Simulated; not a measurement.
# MnFe4Si2, r2SCAN: a self-consistent calculation at fixed positions

Program: an electronic-structure code (development build), plane waves with its own PAW datasets. The cell is a crystal's, with a point defect. It was generated, and needn't be a real material.

## Input

Lengths are in Å, energies in eV and positions fractional. Keys for the starting density, mixing and convergence are left out.

```yaml
crystal:
  lattice:
    - [-5.456123, 2.831046, 2.572869]
    - [2.826464, -0.025548, 2.795223]
    - [2.727963, 2.757896, 0.072953]
  atoms:
    - { symbol: Mn, position: [0.985933, 0.949514, 0.069827] }
    - { symbol: Fe, position: [0.143538, 0.425154, 0.367097] }
    - { symbol: Fe, position: [0.628086, 0.85929, 0.938658] }
    - { symbol: Fe, position: [0.404826, 0.128397, 0.149657] }
    - { symbol: Fe, position: [0.869801, 0.572605, 0.695709] }
    - { symbol: Si, position: [0.224604, 0.734964, 0.726484] }
    - { symbol: Si, position: [0.745595, 0.2714, 0.271814] }
kpoints:
  mp_grid: { grid: [3, 5, 5], shift: [0.0, 0.5, 0.0] }
magnetization:
  spin_polarized: false
scf:
  occupations: { method: fermi_dirac }
  lower_state_search: "off"
hamiltonian:
  pseudopotentials: { kind: paw }
  xc: r2scan
basis:
  ecutwfc: 500
```

## Result

- Free energy: -23122.2043 eV per cell, -3303.1720 eV per atom (its zero depends on the PAW datasets)
- Energy extrapolated to zero smearing: -23121.9956 eV per cell
- Valence electrons: 87
- k-points at the start of the run: 38
- Spin: not polarised

Electrons near each atom are the smooth valence density's integral over a sphere (radii in Å: Mn 1.40, Fe 1.40, Si 1.40). The spheres may overlap, only waves up to 11 Å⁻¹ are summed, and the values aren't ionic charges.

| Atom | Electrons |
|---|---|
| Mn 1 | 15.28 |
| Fe 2 | 16.35 |
| Fe 3 | 16.11 |
| Fe 4 | 15.97 |
| Fe 5 | 16.51 |
| Si 6 | 4.15 |
| Si 7 | 4.31 |

Long-wave Fourier components of the smooth valence density, as its integral over the cell times exp(-iG·r), in electrons:

| h k l | d, Å | Re | Im |
|---|---|---|---|
| 1 0 0 | 6.273 | 10.8 | 2.76 |
| 1 -1 -1 | 3.350 | 8.76 | 1.77 |
| 0 1 0 | 3.343 | 4.44 | 3.95 |
| 0 0 1 | 3.312 | 15.7 | -7.52 |
| 1 -1 0 | 3.254 | 1.44 | -2.47 |
| 0 1 1 | 3.215 | 11.5 | -2.02 |
| 2 0 0 | 3.137 | 8.53 | 0.86 |
| 1 0 -1 | 3.101 | 9.48 | 5.49 |
| 1 0 1 | 2.782 | -30.3 | 10.2 |
| 2 -1 -1 | 2.749 | -31.8 | 0.29 |
| 1 1 0 | 2.718 | -30.7 | 6.14 |
| 2 -1 0 | 2.580 | 8.49 | 0.81 |
| 1 1 1 | 2.538 | 11.5 | 0.62 |
| 2 0 -1 | 2.443 | 16.1 | 6.62 |

This state isn't known to be the ground state.
